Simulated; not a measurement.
# Pt8, PBE: a self-consistent calculation at fixed positions

Program: an electronic-structure code (development build), plane waves with its own PAW datasets. The cell is strained, with displaced atoms. It was generated, and needn't be a real material.

## Input

Lengths are in Å, energies in eV and positions fractional. Keys for the starting density, mixing and convergence are left out.

```yaml
crystal:
  lattice:
    - [0.012497, 3.90531, 3.956253]
    - [3.915916, 0.069208, 3.899542]
    - [3.943219, -0.016911, -3.926846]
  atoms:
    - { symbol: Pt, position: [0.061187, 0.945495, 0.010431] }
    - { symbol: Pt, position: [0.05838, 0.534131, 0.027857] }
    - { symbol: Pt, position: [0.522931, 0.970002, 0.972947] }
    - { symbol: Pt, position: [0.026503, 0.964818, 0.601405] }
    - { symbol: Pt, position: [0.463042, 0.570346, 0.951597] }
    - { symbol: Pt, position: [0.931798, 0.505333, 0.43125] }
    - { symbol: Pt, position: [0.481888, 0.036487, 0.441056] }
    - { symbol: Pt, position: [0.444255, 0.577332, 0.487395] }
kpoints:
  mp_grid: { grid: [5, 4, 4], shift: [0.5, 0.5, 0.5] }
magnetization:
  spin_polarized: false
scf:
  occupations: { method: fermi_dirac }
  lower_state_search: "off"
hamiltonian:
  pseudopotentials: { kind: paw }
  xc: pbe
basis:
  ecutwfc: 420
```

## Result

- Free energy: -100172.6164 eV per cell, -12521.5770 eV per atom (its zero depends on the PAW datasets)
- Energy extrapolated to zero smearing: -100172.4608 eV per cell
- Valence electrons: 144
- k-points at the start of the run: 40
- Spin: not polarised

Electrons near each atom are the smooth valence density's integral over a sphere (radii in Å: Pt 1.40). The spheres may overlap, only waves up to 11 Å⁻¹ are summed, and the values aren't ionic charges.

| Atom | Electrons |
|---|---|
| Pt 1 | 18.05 |
| Pt 2 | 17.52 |
| Pt 3 | 17.38 |
| Pt 4 | 18.25 |
| Pt 5 | 18.21 |
| Pt 6 | 17.22 |
| Pt 7 | 17.26 |
| Pt 8 | 17.40 |

Long-wave Fourier components of the smooth valence density, as its integral over the cell times exp(-iG·r), in electrons:

| h k l | d, Å | Re | Im |
|---|---|---|---|
| 1 1 0 | 4.548 | 2.95 | -1.37 |
| 1 0 -1 | 4.528 | 0.33 | -7.93 |
| 0 0 1 | 4.502 | 3.91 | -0.53 |
| 0 1 0 | 4.441 | 1.51 | 23.3 |
| 0 1 1 | 3.929 | -1.01 | 18.5 |
| 1 1 -1 | 3.912 | 1.27 | -11.5 |
| 1 0 0 | 3.861 | -1.84 | -13.4 |
| 1 0 -2 | 2.782 | -2.89 | 14.4 |
| 2 1 -1 | 2.779 | 3.47 | 7.43 |
| 1 1 1 | 2.773 | 0.97 | 20.7 |
| 1 2 0 | 2.763 | 0.29 | 15.0 |
| 1 -1 -1 | 2.736 | 1.42 | -7.14 |
| 0 1 -1 | 2.718 | 4.39 | -0.44 |
| 1 2 1 | 2.374 | -0.83 | -12.4 |

This state isn't known to be the ground state.
